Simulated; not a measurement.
# K2LiAlCF5, a composed functional: a self-consistent calculation at fixed positions

Program: an electronic-structure code (development build), plane waves with its own PAW datasets. The cell is a crystal's, with a point defect. It was generated, and needn't be a real material.

## Input

Lengths are in Å, energies in eV and positions fractional. Keys for the starting density, mixing and convergence are left out.

```yaml
crystal:
  lattice:
    - [-0.000463, 3.801557, 3.795533]
    - [3.7931, -0.001755, 3.796825]
    - [3.797843, 3.807592, -0.006498]
  atoms:
    - { symbol: K, position: [0.289414, 0.206235, 0.277145] }
    - { symbol: K, position: [0.768101, 0.73071, 0.756026] }
    - { symbol: Li, position: [0.471008, 0.507847, 0.520892] }
    - { symbol: Al, position: [0.019857, 0.009999, 0.975404] }
    - { symbol: C, position: [0.784336, 0.215886, 0.221795] }
    - { symbol: F, position: [0.235236, 0.733495, 0.252499] }
    - { symbol: F, position: [0.234915, 0.760194, 0.816086] }
    - { symbol: F, position: [0.764585, 0.210964, 0.804395] }
    - { symbol: F, position: [0.22946, 0.218416, 0.805117] }
    - { symbol: F, position: [0.745136, 0.778455, 0.240969] }
kpoints:
  mp_grid: { grid: [4, 4, 4], shift: [0.0, 0.5, 0.5] }
magnetization:
  spin_polarized: false
scf:
  occupations: { method: fermi_dirac, width: 0.0205 }
  lower_state_search: "off"
hamiltonian:
  pseudopotentials: { kind: paw }
  xc: { exchange: { pbe: 0.48, rpbe: 0.52 }, correlation: lyp }
basis:
  ecutwfc: 420
```

## Result

- Free energy: -8134.4667 eV per cell, -813.4467 eV per atom (its zero depends on the PAW datasets)
- Energy extrapolated to zero smearing: -8134.4639 eV per cell
- Valence electrons: 63
- k-points at the start of the run: 32
- Spin: not polarised

Electrons near each atom are the smooth valence density's integral over a sphere (radii in Å: K 1.40, Li 1.40, Al 1.40, C 1.06, F 0.96). The spheres may overlap, only waves up to 11 Å⁻¹ are summed, and the values aren't ionic charges.

| Atom | Electrons |
|---|---|
| K 1 | 7.99 |
| K 2 | 7.97 |
| Li 3 | 3.37 |
| Al 4 | 7.31 |
| C 5 | 3.57 |
| F 6 | 6.78 |
| F 7 | 6.88 |
| F 8 | 6.84 |
| F 9 | 6.86 |
| F 10 | 6.76 |

Long-wave Fourier components of the smooth valence density, as its integral over the cell times exp(-iG·r), in electrons:

| h k l | d, Å | Re | Im |
|---|---|---|---|
| 0 0 1 | 4.395 | 5.75 | 2.34 |
| 0 1 0 | 4.387 | 4.33 | 3.60 |
| 1 0 0 | 4.385 | 1.21 | -3.44 |
| 1 1 1 | 4.385 | 5.45 | 2.49 |
| 1 0 1 | 3.805 | 0.66 | 2.80 |
| 1 1 0 | 3.799 | 0.17 | 1.13 |
| 0 1 1 | 3.796 | 7.07 | -1.35 |
| 0 1 -1 | 2.692 | -1.21 | -0.38 |
| 1 1 2 | 2.689 | 5.81 | 0.87 |
| 1 0 -1 | 2.687 | 5.05 | -2.41 |
| 2 1 1 | 2.686 | -2.35 | -3.90 |
| 1 -1 0 | 2.686 | 3.55 | -0.39 |
| 1 2 1 | 2.683 | 4.50 | 4.53 |
| 1 0 2 | 2.296 | 2.82 | 2.03 |

This state isn't known to be the ground state.
